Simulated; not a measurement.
# Sr2Cl3S, PBE: a self-consistent calculation at fixed positions

Program: an electronic-structure code (development build), plane waves with its own PAW datasets. The cell is a crystal's, with a point defect. It was generated, and needn't be a real material.

## Input

Lengths are in Å, energies in eV and positions fractional. Keys for the starting density, mixing and convergence are left out.

```yaml
crystal:
  lattice:
    - [-3.408631, -0.006771, 3.424532]
    - [3.43903, -0.017872, 3.454931]
    - [-0.011102, 6.839407, -0.024643]
  atoms:
    - { symbol: Sr, position: [0.051623, 0.044986, 0.995412] }
    - { symbol: Sr, position: [0.509795, 0.531614, 0.551497] }
    - { symbol: Cl, position: [0.026939, 0.502361, 0.247083] }
    - { symbol: S, position: [0.529665, 0.948216, 0.721896] }
    - { symbol: Cl, position: [0.008989, 0.476419, 0.754003] }
    - { symbol: Cl, position: [0.554451, 0.989619, 0.23421] }
kpoints:
  mp_grid: { grid: [4, 4, 3], shift: [0.5, 0.5, 0.5] }
magnetization:
  spin_polarized: true
scf:
  occupations: { method: cold, width: 0.0245 }
hamiltonian:
  pseudopotentials: { kind: paw }
  xc: pbe
total_charge: -2
basis:
  ecutwfc: 420
```

## Result

- Free energy: -11225.5675 eV per cell, -1870.9279 eV per atom (its zero depends on the PAW datasets)
- Energy extrapolated to zero smearing: -11225.5675 eV per cell
- Valence electrons: 49
- k-points at the start of the run: 24
- Spin: collinear
- Total spin moment of the cell: about 1.0 μB

Electrons near each atom are the smooth valence density's integral over a sphere (radii in Å: Sr 1.40, Cl 1.28, S 1.32). The spheres may overlap, only waves up to 11 Å⁻¹ are summed, and the values aren't ionic charges. The spin moments are the program's own, from other spheres that don't overlap.

| Atom | Electrons | Spin moment, μB |
|---|---|---|
| Sr 1 | 8.20 | 0.09 |
| Sr 2 | 8.39 | 0.04 |
| Cl 3 | 6.33 | 0.02 |
| S 4 | 5.60 | 0.02 |
| Cl 5 | 6.40 | 0.03 |
| Cl 6 | 6.33 | 0.03 |

Long-wave Fourier components of the smooth valence density, as its integral over the cell times exp(-iG·r), in electrons:

| h k l | d, Å | Re | Im |
|---|---|---|---|
| 0 0 1 | 6.839 | 0.42 | 1.99 |
| 0 1 0 | 4.875 | -1.18 | 0.49 |
| 1 0 0 | 4.832 | 0.59 | -0.34 |
| 0 1 -1 | 3.983 | 11.6 | -0.34 |
| 0 1 1 | 3.956 | 10.5 | -5.82 |
| 1 0 -1 | 3.951 | 11.6 | -1.21 |
| 1 0 1 | 3.941 | 12.2 | -3.36 |
| 1 1 0 | 3.440 | -6.07 | -3.41 |
| 1 -1 0 | 3.424 | -4.29 | 5.37 |
| 0 0 2 | 3.420 | -5.97 | -4.91 |
| 1 1 -1 | 3.082 | -3.37 | -3.67 |
| 1 -1 1 | 3.066 | -0.05 | 1.70 |
| 1 1 1 | 3.064 | 2.46 | 0.92 |
| 1 -1 -1 | 3.058 | 0.59 | -3.49 |

This state isn't known to be the ground state.
